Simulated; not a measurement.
# Au2Ni2S4, HSE06: a self-consistent calculation at fixed positions

Program: an electronic-structure code (development build), plane waves with its own PAW datasets. The cell is a known structure type with other elements put in, at an estimated volume. It was generated, and needn't be a real material.

## Input

Lengths are in Å, energies in eV and positions fractional. Keys for the starting density, mixing and convergence are left out.

```yaml
crystal:
  lattice:
    - [0.0, 5.56708413, 0.0]
    - [5.56708413, 0.0, 0.0]
    - [2.78354207, 2.78354207, -4.98028608]
  atoms:
    - { symbol: Au, position: [0.0, 0.0, 0.0] }
    - { symbol: Au, position: [0.75, 0.25, 0.5] }
    - { symbol: Ni, position: [0.5, 0.5, 0.0] }
    - { symbol: Ni, position: [0.25, 0.75, 0.5] }
    - { symbol: S, position: [0.375, 0.429, 0.75] }
    - { symbol: S, position: [0.571, 0.125, 0.25] }
    - { symbol: S, position: [0.875, 0.821, 0.75] }
    - { symbol: S, position: [0.179, 0.625, 0.25] }
kpoints:
  mp_grid: { grid: [2, 2, 2], shift: [0, 0, 0] }
magnetization:
  spin_polarized: false
scf:
  occupations: { method: fermi_dirac, width: 0.0926 }
hamiltonian:
  pseudopotentials: { kind: paw }
  xc: hse06
basis:
  ecutwfc: 420
```

## Result

The hybrid ran on the mesh above. Its free energy and density were then corrected to a 4×4×4 mesh, by adding the change that a PBE run showed between the two meshes.

- Free energy: -41589.4053 eV per cell, -5198.6757 eV per atom (its zero depends on the PAW datasets)
- Valence electrons: 98
- k-points at the start of the run: 4
- Spin: not polarised

Electrons near each atom are the smooth valence density's integral over a sphere (radii in Å: Au 1.40, Ni 1.38, S 1.32). The spheres may overlap, only waves up to 11 Å⁻¹ are summed, and the values aren't ionic charges.

| Atom | Electrons |
|---|---|
| Au 1 | 17.82 |
| Au 2 | 17.82 |
| Ni 3 | 18.16 |
| Ni 4 | 18.16 |
| S 5 | 5.44 |
| S 6 | 5.44 |
| S 7 | 5.44 |
| S 8 | 5.44 |

Long-wave Fourier components of the smooth valence density, as its integral over the cell times exp(-iG·r), in electrons:

| h k l | d, Å | Re | Im |
|---|---|---|---|
| 0 1 0 | 4.860 | -2.43 | 2.43 |
| 0 1 1 | 4.860 | -2.43 | -2.43 |
| 1 0 0 | 4.860 | -2.43 | -2.43 |
| 1 0 1 | 4.860 | -2.43 | 2.43 |
| 1 1 0 | 3.088 | 51.6 | 10.1 |
| 1 1 2 | 3.088 | 51.6 | -10.1 |
| 1 -1 1 | 3.088 | 51.6 | 10.1 |
| 1 -1 -1 | 3.088 | 51.6 | -10.1 |
| 0 1 2 | 2.852 | -0.96 | 0.96 |
| 0 1 -1 | 2.852 | -0.96 | -0.96 |
| 1 0 2 | 2.852 | -0.96 | -0.96 |
| 1 0 -1 | 2.852 | -0.96 | 0.96 |
| 0 2 1 | 2.784 | 40.1 | 0.00 |
| 2 0 1 | 2.784 | 40.1 | 0.00 |

This state isn't known to be the ground state.
